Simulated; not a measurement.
# Ba4Zn2As4, r2SCAN: a self-consistent calculation at fixed positions

Program: an electronic-structure code (development build), plane waves with its own PAW datasets. The cell is a known structure type with other elements put in, at an estimated volume. It was generated, and needn't be a real material.

## Input

Lengths are in Å, energies in eV and positions fractional. Keys for the starting density, mixing and convergence are left out.

```yaml
crystal:
  lattice:
    - [0.0, 0.0, 6.512157]
    - [6.890545, 0.0, 0.0]
    - [3.445273, 6.684522, -3.256078]
  atoms:
    - { symbol: Ba, position: [0.3597, 0.83148, 0.7194] }
    - { symbol: Ba, position: [0.6403, 0.16852, 0.2806] }
    - { symbol: Ba, position: [0.1403, 0.55088, 0.2806] }
    - { symbol: Ba, position: [0.8597, 0.44912, 0.7194] }
    - { symbol: Zn, position: [0.25, 0.0, 0.0] }
    - { symbol: Zn, position: [0.75, 0.0, 0.0] }
    - { symbol: As, position: [0.10649, 0.09359, 0.21298] }
    - { symbol: As, position: [0.89351, 0.90641, 0.78702] }
    - { symbol: As, position: [0.39351, 0.30657, 0.78702] }
    - { symbol: As, position: [0.60649, 0.69343, 0.21298] }
kpoints:
  mp_grid: { grid: [3, 3, 3], shift: [0.0, 0.0, 0.0] }
magnetization:
  spin_polarized: false
scf:
  occupations: { method: gaussian, width: 0.2071 }
  lower_state_search: "off"
hamiltonian:
  pseudopotentials: { kind: paw }
  xc: r2scan
basis:
  ecutwfc: 500
```

## Result

- Free energy: -49979.1020 eV per cell, -4997.9102 eV per atom (its zero depends on the PAW datasets)
- Energy extrapolated to zero smearing: -49979.1020 eV per cell
- Valence electrons: 124
- k-points at the start of the run: 8
- Spin: not polarised

Electrons near each atom are the smooth valence density's integral over a sphere (radii in Å: Ba 1.40, Zn 1.40, As 1.40). The spheres may overlap, only waves up to 11 Å⁻¹ are summed, and the values aren't ionic charges.

| Atom | Electrons |
|---|---|
| Ba 1 | 7.36 |
| Ba 2 | 7.36 |
| Ba 3 | 7.36 |
| Ba 4 | 7.36 |
| Zn 5 | 11.38 |
| Zn 6 | 11.38 |
| As 7 | 14.18 |
| As 8 | 14.18 |
| As 9 | 14.18 |
| As 10 | 14.18 |

Long-wave Fourier components of the smooth valence density, as the integral over the cell of the density times exp(-iG·r), in electrons:

| h k l | d, Å | Re | Im |
|---|---|---|---|
| 0 0 1 | 6.684 | 29.0 | 0.00 |
| 0 1 0 | 6.125 | 28.1 | 0.00 |
| 0 1 1 | 6.125 | 28.1 | 0.00 |
| 1 1 1 | 3.863 | -25.4 | 0.00 |
| 1 -1 0 | 3.863 | 25.4 | 0.00 |
| 1 -1 -2 | 3.863 | -25.4 | 0.00 |
| 1 1 -1 | 3.863 | 25.4 | 0.00 |
| 0 1 2 | 3.742 | 18.5 | 0.00 |
| 0 1 -1 | 3.742 | 18.5 | 0.00 |
| 0 2 1 | 3.445 | -30.6 | 0.00 |
| 0 0 2 | 3.342 | -36.3 | 0.00 |
| 2 0 -1 | 3.256 | 41.1 | 0.00 |
| 0 2 0 | 3.062 | 11.3 | 0.00 |
| 0 2 2 | 3.062 | 11.3 | 0.00 |

This state isn't known to be the ground state.
